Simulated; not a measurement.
# GeMnRh2, PBE0: a self-consistent calculation at fixed positions

Program: an electronic-structure code (development build), plane waves with its own PAW datasets. The cell is a known structure type with other elements put in, at an estimated volume. It was generated, and needn't be a real material.

## Input

Lengths are in Å, energies in eV and positions fractional. Keys for the starting density, mixing and convergence are left out.

```yaml
crystal:
  lattice:
    - [0.0, 2.946601, 2.946601]
    - [2.946601, 0.0, 2.946601]
    - [2.946601, 2.946601, 0.0]
  atoms:
    - { symbol: Ge, position: [0.5, 0.5, 0.5] }
    - { symbol: Mn, position: [0.0, 0.0, 0.0] }
    - { symbol: Rh, position: [0.25, 0.25, 0.25] }
    - { symbol: Rh, position: [0.75, 0.75, 0.75] }
kpoints:
  mp_grid: { grid: [3, 3, 3], shift: [0, 0, 0] }
magnetization:
  spin_polarized: false
scf:
  occupations: { method: fermi_dirac, width: 0.0607 }
hamiltonian:
  pseudopotentials: { kind: paw }
  xc: pbe0
basis:
  ecutwfc: 420
```

## Result

The hybrid ran on the mesh above. Its free energy and density were then corrected to a 5×5×5 mesh, by adding the change that a PBE run showed between the two meshes.

- Free energy: -21001.5052 eV per cell, -5250.3763 eV per atom (its zero depends on the PAW datasets)
- Valence electrons: 63
- k-points at the start of the run: 4
- Spin: not polarised

Electrons near each atom are the smooth valence density's integral over a sphere (radii in Å: Ge 1.40, Mn 1.40, Rh 1.40). The spheres may overlap, only waves up to 11 Å⁻¹ are summed, and the values aren't ionic charges.

| Atom | Electrons |
|---|---|
| Ge 1 | 13.37 |
| Mn 2 | 14.90 |
| Rh 3 | 16.75 |
| Rh 4 | 16.75 |

Long-wave Fourier components of the smooth valence density, as its integral over the cell times exp(-iG·r), in electrons:

| h k l | d, Å | Re | Im |
|---|---|---|---|
| 0 0 1 | 3.402 | 0.88 | 0.00 |
| 0 1 0 | 3.402 | 0.88 | 0.00 |
| 1 0 0 | 3.402 | 0.88 | 0.00 |
| 1 1 1 | 3.402 | 0.88 | 0.00 |
| 0 1 1 | 2.947 | -1.32 | 0.00 |
| 1 0 1 | 2.947 | -1.32 | 0.00 |
| 1 1 0 | 2.947 | -1.32 | 0.00 |
| 0 1 -1 | 2.084 | 29.4 | 0.00 |
| 1 0 -1 | 2.084 | 29.4 | 0.00 |
| 1 1 2 | 2.084 | 29.4 | 0.00 |
| 1 2 1 | 2.084 | 29.4 | 0.00 |
| 1 -1 0 | 2.084 | 29.4 | 0.00 |
| 2 1 1 | 2.084 | 29.4 | 0.00 |
| 0 0 2 | 1.701 | 2.52 | 0.00 |

This state isn't known to be the ground state.
